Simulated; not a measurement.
# V2Cl2O2, PBE: a self-consistent calculation at fixed positions

Program: an electronic-structure code (development build), plane waves with its own PAW datasets. The cell is strained, with displaced atoms. It was generated, and needn't be a real material.

## Input

Lengths are in Å, energies in eV and positions fractional. Keys for the starting density, mixing and convergence are left out.

```yaml
crystal:
  lattice:
    - [3.809565, -0.031643, -0.003296]
    - [-0.027625, 3.271509, -0.029835]
    - [-0.006896, -0.071514, 7.805916]
  atoms:
    - { symbol: V, position: [0.002489, 0.503993, 0.093852] }
    - { symbol: V, position: [0.475357, 0.0783, 0.88674] }
    - { symbol: Cl, position: [0.008706, 0.013721, 0.344729] }
    - { symbol: Cl, position: [0.488969, 0.535991, 0.675465] }
    - { symbol: O, position: [0.988385, 0.989825, 0.965622] }
    - { symbol: O, position: [0.445585, 0.5437, 0.039242] }
kpoints:
  mp_grid: { grid: [5, 6, 3], shift: [0.0, 0.0, 0.5] }
magnetization:
  spin_polarized: false
scf:
  occupations: { method: fermi_dirac }
  lower_state_search: "off"
hamiltonian:
  pseudopotentials: { kind: paw }
  xc: pbe
basis:
  ecutwfc: 420
```

## Result

- Free energy: -9122.9692 eV per cell, -1520.4949 eV per atom (its zero depends on the PAW datasets)
- Energy extrapolated to zero smearing: -9122.8473 eV per cell
- Valence electrons: 52
- k-points at the start of the run: 46
- Spin: not polarised

Electrons near each atom are the smooth valence density's integral over a sphere (radii in Å: V 1.40, Cl 1.28, O 0.95). The spheres may overlap, only waves up to 11 Å⁻¹ are summed, and the values aren't ionic charges.

| Atom | Electrons |
|---|---|
| V 1 | 13.17 |
| V 2 | 12.79 |
| Cl 3 | 6.18 |
| Cl 4 | 6.29 |
| O 5 | 5.81 |
| O 6 | 5.84 |

Long-wave Fourier components of the smooth valence density, as its integral over the cell times exp(-iG·r), in electrons:

| h k l | d, Å | Re | Im |
|---|---|---|---|
| 0 0 1 | 7.805 | 23.6 | 1.36 |
| 0 0 2 | 3.902 | 9.60 | 1.05 |
| 1 0 0 | 3.809 | 0.36 | -3.52 |
| 1 0 -1 | 3.426 | 0.14 | 13.6 |
| 1 0 1 | 3.421 | 0.96 | -17.9 |
| 0 1 0 | 3.271 | -0.78 | -1.83 |
| 0 1 -1 | 3.037 | -3.59 | -6.89 |
| 0 1 1 | 2.997 | 0.34 | 3.81 |
| 1 0 -2 | 2.729 | 2.62 | 5.01 |
| 1 0 2 | 2.723 | 3.07 | -6.93 |
| 0 0 3 | 2.602 | 6.30 | -2.34 |
| 0 1 -2 | 2.530 | -5.73 | -20.5 |
| 1 -1 0 | 2.502 | -0.87 | -1.31 |
| 0 1 2 | 2.485 | 3.47 | 20.9 |

This state isn't known to be the ground state.
